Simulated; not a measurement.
# TiInAu2, r2SCAN: a self-consistent calculation at fixed positions

Program: an electronic-structure code (development build), plane waves with its own PAW datasets. The cell is strained, with displaced atoms. It was generated, and needn't be a real material.

## Input

Lengths are in Å, energies in eV and positions fractional. Keys for the starting density, mixing and convergence are left out.

```yaml
crystal:
  lattice:
    - [-0.001202, 3.25327, 3.281423]
    - [3.415048, -0.103647, 3.383868]
    - [3.297204, 3.237872, 0.014197]
  atoms:
    - { symbol: Ti, position: [0.493981, 0.46019, 0.559444] }
    - { symbol: In, position: [0.064243, 0.061697, 0.913146] }
    - { symbol: Au, position: [0.342228, 0.18262, 0.248333] }
    - { symbol: Au, position: [0.780599, 0.691651, 0.739955] }
kpoints:
  mp_grid: { grid: [5, 5, 5], shift: [0.5, 0.0, 0.0] }
magnetization:
  spin_polarized: false
scf:
  occupations: { method: gaussian, width: 0.0877 }
  lower_state_search: "off"
hamiltonian:
  pseudopotentials: { kind: paw }
  xc: r2scan
basis:
  ecutwfc: 500
```

## Result

- Free energy: -34443.5086 eV per cell, -8610.8771 eV per atom (its zero depends on the PAW datasets)
- Energy extrapolated to zero smearing: -34443.5054 eV per cell
- Valence electrons: 63
- k-points at the start of the run: 63
- Spin: not polarised

Electrons near each atom are the smooth valence density's integral over a sphere (radii in Å: Ti 1.40, In 1.40, Au 1.40). The spheres may overlap, only waves up to 11 Å⁻¹ are summed, and the values aren't ionic charges.

| Atom | Electrons |
|---|---|
| Ti 1 | 10.78 |
| In 2 | 11.74 |
| Au 3 | 18.06 |
| Au 4 | 18.04 |

Long-wave Fourier components of the smooth valence density, as its integral over the cell times exp(-iG·r), in electrons:

| h k l | d, Å | Re | Im |
|---|---|---|---|
| 0 1 0 | 3.965 | 0.85 | -5.36 |
| 1 0 0 | 3.807 | -5.16 | -1.90 |
| 1 1 1 | 3.804 | 5.57 | -1.21 |
| 0 0 1 | 3.784 | -0.92 | 7.80 |
| 0 1 1 | 3.354 | -7.35 | -10.5 |
| 1 1 0 | 3.323 | -12.0 | -3.81 |
| 1 0 1 | 3.295 | -7.86 | 7.07 |
| 1 2 1 | 2.402 | 27.1 | 5.20 |
| 1 -1 0 | 2.393 | 24.5 | -14.0 |
| 0 1 -1 | 2.370 | 25.1 | 5.01 |
| 1 0 -1 | 2.321 | 24.4 | -9.52 |
| 2 1 1 | 2.310 | 25.5 | -9.13 |
| 1 1 2 | 2.310 | 27.6 | 0.60 |
| 0 2 1 | 2.062 | -0.45 | -2.06 |

This state isn't known to be the ground state.
